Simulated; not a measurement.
# Cl6K2Pd, PBE: a self-consistent calculation at fixed positions

Program: an electronic-structure code (development build), plane waves with its own PAW datasets. The cell is disordered. It was generated, and needn't be a real material.

## Input

Lengths are in Å, energies in eV and positions fractional. Keys for the starting density, mixing and convergence are left out.

```yaml
crystal:
  lattice:
    - [5.274169, 0.381148, 0.502578]
    - [-0.836375, 6.306641, 2.088581]
    - [0.206508, -1.679903, 6.705909]
  atoms:
    - { symbol: Cl, position: [0.5593, 0.023221, 0.688447] }
    - { symbol: Cl, position: [0.333816, 0.90345, 0.410674] }
    - { symbol: Cl, position: [0.053219, 0.484771, 0.824965] }
    - { symbol: Cl, position: [0.125188, 0.598019, 0.283907] }
    - { symbol: Cl, position: [0.384956, 0.788636, 0.99059] }
    - { symbol: Cl, position: [0.0645, 0.865388, 0.741977] }
    - { symbol: K, position: [0.455173, 0.260111, 0.076226] }
    - { symbol: K, position: [0.595282, 0.50265, 0.550792] }
    - { symbol: Pd, position: [0.851449, 0.967096, 0.332848] }
kpoints:
  mp_grid: { grid: [4, 3, 3], shift: [0.0, 0.5, 0.0] }
magnetization:
  spin_polarized: false
scf:
  occupations: { method: fermi_dirac }
  lower_state_search: "off"
hamiltonian:
  pseudopotentials: { kind: paw }
  xc: pbe
basis:
  ecutwfc: 420
```

## Result

- Free energy: -16527.0269 eV per cell, -1836.3363 eV per atom (its zero depends on the PAW datasets)
- Energy extrapolated to zero smearing: -16526.8676 eV per cell
- Valence electrons: 78
- k-points at the start of the run: 19
- Spin: not polarised

Electrons near each atom are the smooth valence density's integral over a sphere (radii in Å: Cl 1.28, K 1.40, Pd 1.40). The spheres may overlap, only waves up to 11 Å⁻¹ are summed, and the values aren't ionic charges.

| Atom | Electrons |
|---|---|
| Cl 1 | 6.10 |
| Cl 2 | 6.15 |
| Cl 3 | 6.14 |
| Cl 4 | 6.14 |
| Cl 5 | 6.07 |
| Cl 6 | 6.06 |
| K 7 | 7.81 |
| K 8 | 7.81 |
| Pd 9 | 16.89 |

Long-wave Fourier components of the smooth valence density, as the integral over the cell of the density times exp(-iG·r), in electrons:

| h k l | d, Å | Re | Im |
|---|---|---|---|
| 0 0 1 | 6.860 | -8.78 | -6.82 |
| 0 1 0 | 6.676 | 13.2 | 11.9 |
| 1 0 0 | 5.280 | -1.08 | -0.10 |
| 0 1 1 | 4.970 | -6.28 | -15.0 |
| 0 1 -1 | 4.618 | -8.31 | 3.20 |
| 1 0 1 | 4.417 | 0.79 | -15.2 |
| 1 -1 0 | 4.212 | -3.02 | 0.19 |
| 1 1 0 | 4.073 | 6.57 | 16.5 |
| 1 0 -1 | 3.985 | -7.45 | -6.68 |
| 1 1 1 | 3.715 | 4.22 | -4.74 |
| 1 -1 1 | 3.653 | -0.11 | -9.63 |
| 1 -1 -1 | 3.530 | -14.4 | 6.04 |
| 0 0 2 | 3.430 | -6.05 | 9.03 |
| 0 2 0 | 3.338 | 18.2 | 10.9 |

This state isn't known to be the ground state.
